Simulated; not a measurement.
# NiF6Pt, PBE: a self-consistent calculation at fixed positions

Program: an electronic-structure code (development build), plane waves with its own PAW datasets. The cell is strained, with displaced atoms. It was generated, and needn't be a real material.

## Input

Lengths are in Å, energies in eV and positions fractional. Keys for the starting density, mixing and convergence are left out.

```yaml
crystal:
  lattice:
    - [4.88132, 0.034937, 0.0739]
    - [-2.410404, 4.190357, -0.003771]
    - [-2.362221, 1.420576, 4.406668]
  atoms:
    - { symbol: Ni, position: [0.467853, 0.521318, 0.460157] }
    - { symbol: F, position: [0.228252, 0.103749, 0.777959] }
    - { symbol: F, position: [0.850974, 0.369012, 0.730282] }
    - { symbol: F, position: [0.57975, 0.720779, 0.768907] }
    - { symbol: F, position: [0.773764, 0.873844, 0.292871] }
    - { symbol: F, position: [0.107066, 0.601914, 0.246911] }
    - { symbol: F, position: [0.366734, 0.280492, 0.20187] }
    - { symbol: Pt, position: [0.014649, 0.968651, 0.010033] }
kpoints:
  mp_grid: { grid: [5, 5, 4], shift: [0.0, 0.5, 0.5] }
magnetization:
  spin_polarized: false
scf:
  occupations: { method: cold, width: 0.0216 }
  lower_state_search: "off"
hamiltonian:
  pseudopotentials: { kind: paw }
  xc: pbe
basis:
  ecutwfc: 420
```

## Result

- Free energy: -23203.5810 eV per cell, -2900.4476 eV per atom (its zero depends on the PAW datasets)
- Energy extrapolated to zero smearing: -23203.5814 eV per cell
- Valence electrons: 78
- k-points at the start of the run: 50
- Spin: not polarised

Electrons near each atom are the smooth valence density's integral over a sphere (radii in Å: Ni 1.38, F 0.96, Pt 1.40). The spheres may overlap, only waves up to 11 Å⁻¹ are summed, and the values aren't ionic charges.

| Atom | Electrons |
|---|---|
| Ni 1 | 18.56 |
| F 2 | 7.04 |
| F 3 | 6.68 |
| F 4 | 6.70 |
| F 5 | 6.77 |
| F 6 | 6.91 |
| F 7 | 6.78 |
| Pt 8 | 18.57 |

Long-wave Fourier components of the smooth valence density, as its integral over the cell times exp(-iG·r), in electrons:

| h k l | d, Å | Re | Im |
|---|---|---|---|
| 0 0 1 | 4.431 | 0.13 | -4.27 |
| 1 0 0 | 4.086 | -1.00 | -4.59 |
| 0 1 0 | 3.993 | -4.25 | 4.34 |
| 1 -1 -1 | 3.980 | -1.03 | -4.47 |
| 0 1 1 | 3.580 | 29.9 | 2.41 |
| 1 -1 0 | 3.578 | 31.1 | 1.68 |
| 1 0 -1 | 3.524 | 28.0 | -2.67 |
| 1 0 1 | 2.662 | 15.3 | -1.72 |
| 0 1 -1 | 2.588 | 16.7 | -5.31 |
| 1 -1 -2 | 2.582 | 20.5 | -7.00 |
| 1 1 0 | 2.446 | 10.8 | 0.63 |
| 2 -1 -1 | 2.440 | 2.73 | -1.61 |
| 1 -2 -1 | 2.417 | 6.06 | -0.71 |
| 1 -1 1 | 2.264 | -0.04 | -11.7 |

This state isn't known to be the ground state.
